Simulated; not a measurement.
# F6Cr2K2, PBE: a self-consistent calculation at fixed positions

Program: an electronic-structure code (development build), plane waves with its own PAW datasets. The cell is a slab in vacuum. It was generated, and needn't be a real material.

## Input

Lengths are in Å, energies in eV and positions fractional. Keys for the starting density, mixing and convergence are left out.

```yaml
crystal:
  lattice:
    - [6.074253, 0.0, 0.0]
    - [-0.187112, 5.836074, 0.0]
    - [0.0, 0.0, 19.69012425]
  atoms:
    - { symbol: F, position: [0.818507, 0.857415, 0.53918035] }
    - { symbol: F, position: [0.406261, 0.435149, 0.56831151] }
    - { symbol: F, position: [0.606218, 0.155133, 0.43168849] }
    - { symbol: F, position: [0.130439, 0.607463, 0.45973278] }
    - { symbol: F, position: [0.6097, 0.655818, 0.43671707] }
    - { symbol: F, position: [0.126562, 0.121427, 0.46104708] }
    - { symbol: Cr, position: [0.886498, 0.893555, 0.45945385] }
    - { symbol: K, position: [0.862323, 0.358455, 0.55073448] }
    - { symbol: K, position: [0.350343, 0.899259, 0.55386516] }
    - { symbol: Cr, position: [0.370825, 0.365842, 0.44946659] }
kpoints:
  mp_grid: { grid: [3, 3, 1], shift: [0.5, 0.5, 0.0] }
magnetization:
  spin_polarized: true
scf:
  occupations: { method: cold, width: 0.0988 }
hamiltonian:
  pseudopotentials: { kind: paw }
  xc: pbe
efield:
  axis: 3
  dipole_correction: true
basis:
  ecutwfc: 420
```

## Result

- Free energy: -14686.0202 eV per cell, -1468.6020 eV per atom (its zero depends on the PAW datasets)
- Energy extrapolated to zero smearing: -14686.0202 eV per cell
- Valence electrons: 88
- k-points at the start of the run: 5
- Spin: collinear
- Total spin moment of the cell: about 8.0 μB

Electrons near each atom are the smooth valence density's integral over a sphere (radii in Å: F 0.96, Cr 1.40, K 1.40). The spheres may overlap, only waves up to 11 Å⁻¹ are summed, and the values aren't ionic charges. The spin moments are the program's own, from other spheres that don't overlap.

| Atom | Electrons | Spin moment, μB |
|---|---|---|
| F 1 | 6.84 | 0.05 |
| F 2 | 6.64 | 0.03 |
| F 3 | 6.69 | 0.04 |
| F 4 | 6.69 | 0.03 |
| F 5 | 6.66 | 0.00 |
| F 6 | 6.75 | 0.03 |
| Cr 7 | 14.13 | 2.52 |
| K 8 | 7.81 | 0.01 |
| K 9 | 7.81 | 0.00 |
| Cr 10 | 13.16 | 3.04 |

Long-wave Fourier components of the smooth valence density, as its integral over the cell times exp(-iG·r), in electrons:

| h k l | d, Å | Re | Im |
|---|---|---|---|
| 0 0 1 | 19.690 | -82.6 | -6.67 |
| 0 0 2 | 9.845 | 67.6 | 12.5 |
| 0 0 3 | 6.563 | -46.0 | -17.0 |
| 1 0 0 | 6.071 | -3.03 | -0.19 |
| 0 1 0 | 5.836 | 0.09 | -0.78 |
| 1 0 1 | 5.802 | 2.40 | 0.80 |
| 1 0 -1 | 5.802 | 1.20 | -0.42 |
| 0 1 1 | 5.596 | -1.48 | -0.60 |
| 0 1 -1 | 5.596 | 0.42 | 1.29 |
| 1 0 2 | 5.168 | 0.86 | -1.10 |
| 1 0 -2 | 5.168 | 2.16 | 0.70 |
| 0 1 2 | 5.020 | 3.49 | 2.40 |
| 0 1 -2 | 5.020 | -0.05 | -0.74 |
| 0 0 4 | 4.923 | 21.8 | 19.5 |

This state isn't known to be the ground state.
